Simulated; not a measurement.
# DyRu2Si2, PBE: a self-consistent calculation at fixed positions

Program: an electronic-structure code (development build), plane waves with its own PAW datasets. The cell is strained, with displaced atoms. It was generated, and needn't be a real material.

## Input

Lengths are in Å, energies in eV and positions fractional. Keys for the starting density, mixing and convergence are left out.

```yaml
crystal:
  lattice:
    - [-0.031533, 4.276595, -0.051345]
    - [4.237733, -0.031533, -0.007655]
    - [2.111809, 2.180949, -4.532005]
  atoms:
    - { symbol: Dy, position: [0.019038, 0.999902, 0.979991] }
    - { symbol: Ru, position: [0.75345, 0.233989, 0.508308] }
    - { symbol: Ru, position: [0.233392, 0.762579, 0.506963] }
    - { symbol: Si, position: [0.362379, 0.336336, 0.308934] }
    - { symbol: Si, position: [0.656695, 0.678061, 0.704865] }
kpoints:
  mp_grid: { grid: [5, 5, 4], shift: [0.0, 0.0, 0.0] }
magnetization:
  spin_polarized: false
scf:
  occupations: { method: fermi_dirac }
  lower_state_search: "off"
hamiltonian:
  pseudopotentials: { kind: paw }
  xc: pbe
basis:
  ecutwfc: 420
```

## Result

- Free energy: -23633.6874 eV per cell, -4726.7375 eV per atom (its zero depends on the PAW datasets)
- Energy extrapolated to zero smearing: -23633.2729 eV per cell
- Valence electrons: 60
- k-points at the start of the run: 51
- Spin: not polarised

Electrons near each atom are the smooth valence density's integral over a sphere (radii in Å: Dy 1.40, Ru 1.40, Si 1.40). The spheres may overlap, only waves up to 11 Å⁻¹ are summed, and the values aren't ionic charges.

| Atom | Electrons |
|---|---|
| Dy 1 | 17.95 |
| Ru 2 | 15.70 |
| Ru 3 | 15.69 |
| Si 4 | 4.17 |
| Si 5 | 4.31 |

Long-wave Fourier components of the smooth valence density, as its integral over the cell times exp(-iG·r), in electrons:

| h k l | d, Å | Re | Im |
|---|---|---|---|
| 0 0 1 | 4.502 | -11.1 | 3.29 |
| 1 0 1 | 3.900 | 11.1 | 0.33 |
| 0 1 1 | 3.840 | 10.0 | 2.17 |
| 0 1 0 | 3.828 | 15.1 | 0.12 |
| 1 0 0 | 3.825 | 13.9 | -1.56 |
| 1 -1 0 | 3.032 | -4.51 | -2.18 |
| 1 1 1 | 2.987 | -4.62 | -0.36 |
| 1 -1 1 | 2.532 | 26.5 | -0.18 |
| 1 1 2 | 2.513 | 26.7 | 0.82 |
| 1 -1 -1 | 2.498 | 26.1 | -1.41 |
| 1 0 2 | 2.486 | 13.0 | 1.20 |
| 1 1 0 | 2.466 | 25.9 | -0.37 |
| 0 1 2 | 2.454 | 12.6 | 2.43 |
| 0 1 -1 | 2.444 | 10.2 | -1.44 |

This state isn't known to be the ground state.
